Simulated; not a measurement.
# S4Na6Au2, a composed functional: a self-consistent calculation at fixed positions

Program: an electronic-structure code (development build), plane waves with its own PAW datasets. The cell is disordered. It was generated, and needn't be a real material.

## Input

Lengths are in Å, energies in eV and positions fractional. Keys for the starting density, mixing and convergence are left out.

```yaml
crystal:
  lattice:
    - [6.971453, 0.080348, 0.914897]
    - [-0.74779, 7.468978, -0.192626]
    - [-0.427662, 0.705693, 6.087549]
  atoms:
    - { symbol: S, position: [0.982881, 0.557044, 0.367394] }
    - { symbol: S, position: [0.049893, 0.181258, 0.078514] }
    - { symbol: S, position: [0.278045, 0.569875, 0.562312] }
    - { symbol: S, position: [0.451253, 0.315486, 0.674724] }
    - { symbol: Na, position: [0.449388, 0.316004, 0.206941] }
    - { symbol: Na, position: [0.576512, 0.010625, 0.901426] }
    - { symbol: Na, position: [0.856871, 0.474825, 0.848776] }
    - { symbol: Na, position: [0.631258, 0.716991, 0.319146] }
    - { symbol: Na, position: [0.220017, 0.930012, 0.395476] }
    - { symbol: Na, position: [0.264528, 0.66346, 0.004698] }
    - { symbol: Au, position: [0.928308, 0.202832, 0.504359] }
    - { symbol: Au, position: [0.975033, 0.904842, 0.8311] }
kpoints:
  mp_grid: { grid: [3, 3, 3], shift: [0.0, 0.0, 0.0] }
magnetization:
  spin_polarized: false
scf:
  occupations: { method: fermi_dirac }
  lower_state_search: "off"
hamiltonian:
  pseudopotentials: { kind: paw }
  xc: { exchange: slater, correlation: pbe }
basis:
  ecutwfc: 420
```

## Result

- Free energy: -37685.1530 eV per cell, -3140.4294 eV per atom (its zero depends on the PAW datasets)
- Energy extrapolated to zero smearing: -37685.0757 eV per cell
- Valence electrons: 116
- k-points at the start of the run: 14
- Spin: not polarised

Electrons near each atom are the smooth valence density's integral over a sphere (radii in Å: S 1.32, Na 1.40, Au 1.40). The spheres may overlap, only waves up to 11 Å⁻¹ are summed, and the values aren't ionic charges.

| Atom | Electrons |
|---|---|
| S 1 | 5.05 |
| S 2 | 4.97 |
| S 3 | 5.06 |
| S 4 | 5.03 |
| Na 5 | 8.20 |
| Na 6 | 8.24 |
| Na 7 | 8.21 |
| Na 8 | 8.23 |
| Na 9 | 8.26 |
| Na 10 | 8.27 |
| Au 11 | 17.60 |
| Au 12 | 17.65 |

Long-wave Fourier components of the smooth valence density, as the integral over the cell of the density times exp(-iG·r), in electrons:

| h k l | d, Å | Re | Im |
|---|---|---|---|
| 0 1 0 | 7.439 | 8.17 | -3.16 |
| 1 0 0 | 6.985 | 22.3 | -0.03 |
| 0 0 1 | 6.100 | -2.74 | 6.55 |
| 1 -1 0 | 5.359 | 3.89 | 4.33 |
| 0 1 1 | 4.972 | 1.29 | 21.8 |
| 1 1 0 | 4.862 | 18.7 | -0.17 |
| 1 0 1 | 4.764 | -16.2 | 14.4 |
| 0 1 -1 | 4.497 | 3.90 | 3.46 |
| 1 0 -1 | 4.442 | 1.46 | -16.1 |
| 1 -1 -1 | 4.065 | -4.14 | -6.09 |
| 1 1 1 | 4.036 | -19.1 | 25.5 |
| 1 -1 1 | 3.988 | 0.89 | -12.1 |
| 0 2 0 | 3.719 | -2.65 | 2.86 |
| 1 1 -1 | 3.604 | 5.77 | 12.3 |

This state isn't known to be the ground state.
